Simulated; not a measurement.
# Ni4Pr2, r2SCANh: a self-consistent calculation at fixed positions

Program: an electronic-structure code (development build), plane waves with its own PAW datasets. The cell matches entry 1521762 of the Crystallography Open Database, at 0.998 times its volume per atom.

## Input

Lengths are in Å, energies in eV and positions fractional. Keys for the starting density, mixing and convergence are left out.

```yaml
crystal:
  lattice:
    - [0.0, 3.63218129, 3.63218129]
    - [3.63218129, 0.0, 3.63218129]
    - [3.63218129, 3.63218129, 0.0]
  atoms:
    - { symbol: Ni, position: [0.625, 0.625, 0.625], spin: 2.0 }
    - { symbol: Ni, position: [0.125, 0.625, 0.625], spin: 2.0 }
    - { symbol: Ni, position: [0.625, 0.625, 0.125], spin: 2.0 }
    - { symbol: Ni, position: [0.625, 0.125, 0.625], spin: 2.0 }
    - { symbol: Pr, position: [0.0, 0.0, 0.0], spin: 2.0 }
    - { symbol: Pr, position: [0.25, 0.25, 0.25], spin: 2.0 }
kpoints:
  mp_grid: { grid: [4, 4, 4], shift: [0, 0, 0] }
magnetization:
  spin_polarized: true
scf:
  occupations: { method: gaussian, width: 0.0898 }
hamiltonian:
  pseudopotentials: { kind: paw }
  xc: r2scanh
basis:
  ecutwfc: 500
```

## Result

- Free energy: -37273.8869 eV per cell, -6212.3145 eV per atom (its zero depends on the PAW datasets)
- Energy extrapolated to zero smearing: -37273.8853 eV per cell
- Valence electrons: 98
- k-points at the start of the run: 8
- Spin: collinear
- Total spin moment of the cell: about 4.2 μB

Electrons near each atom are the smooth valence density's integral over a sphere (radii in Å: Ni 1.38, Pr 1.40). The spheres may overlap, only waves up to 11 Å⁻¹ are summed, and the values aren't ionic charges. The spin moments are the program's own, from other spheres that don't overlap.

| Atom | Electrons | Spin moment, μB |
|---|---|---|
| Ni 1 | 17.79 | -0.34 |
| Ni 2 | 17.78 | -0.30 |
| Ni 3 | 17.79 | -0.34 |
| Ni 4 | 17.79 | -0.34 |
| Pr 5 | 10.65 | 2.24 |
| Pr 6 | 10.65 | 2.24 |

Long-wave Fourier components of the smooth valence density, as its integral over the cell times exp(-iG·r), in electrons:

| h k l | d, Å | Re | Im |
|---|---|---|---|
| 0 1 0 | 4.194 | -13.8 | 13.8 |
| 1 0 0 | 4.194 | -13.8 | 13.8 |
| 0 0 1 | 4.194 | -13.8 | 13.8 |
| 1 1 1 | 4.194 | -13.8 | -13.8 |
| 1 -1 0 | 2.568 | 8.65 | 0.00 |
| 0 1 -1 | 2.568 | 8.63 | 0.00 |
| 1 0 -1 | 2.568 | 8.65 | 0.00 |
| 1 2 1 | 2.568 | 8.63 | 0.00 |
| 2 1 1 | 2.568 | 8.65 | 0.00 |
| 1 1 2 | 2.568 | 8.63 | 0.00 |
| 0 2 1 | 2.190 | 19.0 | 19.0 |
| 2 0 1 | 2.190 | 19.1 | 19.1 |
| 0 1 2 | 2.190 | 19.0 | 19.0 |
| 1 0 2 | 2.190 | 19.0 | 19.0 |

This state isn't known to be the ground state. A hybrid can settle in a wrong state on a partly filled d or f shell, so these values are doubtful.
